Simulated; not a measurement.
# Pt3Ce, PBE0: a self-consistent calculation at fixed positions

Program: an electronic-structure code (development build), plane waves with its own PAW datasets. The cell is a known structure type with other elements put in, at an estimated volume. It was generated, and needn't be a real material.

## Input

Lengths are in Å, energies in eV and positions fractional. Keys for the starting density, mixing and convergence are left out.

```yaml
crystal:
  lattice:
    - [4.18320464, 0.0, 0.0]
    - [0.0, 4.18320464, 0.0]
    - [0.0, 0.0, 4.18320464]
  atoms:
    - { symbol: Pt, position: [0.0, 0.5, 0.5], spin: 0.0 }
    - { symbol: Pt, position: [0.5, 0.0, 0.5], spin: 0.0 }
    - { symbol: Pt, position: [0.5, 0.5, 0.0], spin: 0.0 }
    - { symbol: Ce, position: [0.0, 0.0, 0.0], spin: 1.0 }
kpoints:
  mp_grid: { grid: [4, 4, 4], shift: [0, 0, 0] }
magnetization:
  spin_polarized: true
scf:
  occupations: { method: fermi_dirac }
hamiltonian:
  pseudopotentials: { kind: paw }
  xc: pbe0
basis:
  ecutwfc: 420
```

## Result

- Free energy: -44148.7427 eV per cell, -11037.1857 eV per atom (its zero depends on the PAW datasets)
- Energy extrapolated to zero smearing: -44148.7342 eV per cell
- Valence electrons: 66
- k-points at the start of the run: 10
- Spin: collinear
- Total spin moment of the cell: about 0.8 μB

Electrons near each atom are the smooth valence density's integral over a sphere (radii in Å: Pt 1.40, Ce 1.40). The spheres may overlap, only waves up to 11 Å⁻¹ are summed, and the values aren't ionic charges. The spin moments are the program's own, from other spheres that don't overlap.

| Atom | Electrons | Spin moment, μB |
|---|---|---|
| Pt 1 | 17.01 | -0.09 |
| Pt 2 | 17.01 | -0.09 |
| Pt 3 | 17.01 | -0.09 |
| Ce 4 | 9.50 | 0.92 |

Long-wave Fourier components of the smooth valence density, as its integral over the cell times exp(-iG·r), in electrons:

| h k l | d, Å | Re | Im |
|---|---|---|---|
| 0 0 1 | 4.183 | -6.71 | 0.00 |
| 0 1 0 | 4.183 | -6.71 | 0.00 |
| 1 0 0 | 4.183 | -6.71 | 0.00 |
| 0 1 1 | 2.958 | -6.29 | 0.00 |
| 0 1 -1 | 2.958 | -6.29 | 0.00 |
| 1 0 1 | 2.958 | -6.29 | 0.00 |
| 1 0 -1 | 2.958 | -6.29 | 0.00 |
| 1 1 0 | 2.958 | -6.29 | 0.00 |
| 1 -1 0 | 2.958 | -6.29 | 0.00 |
| 1 1 1 | 2.415 | 28.4 | 0.00 |
| 1 1 -1 | 2.415 | 28.4 | 0.00 |
| 1 -1 1 | 2.415 | 28.4 | 0.00 |
| 1 -1 -1 | 2.415 | 28.4 | 0.00 |
| 0 0 2 | 2.092 | 22.5 | 0.00 |

This state isn't known to be the ground state. A hybrid can settle in a wrong state on a partly filled d or f shell, so these values are doubtful.
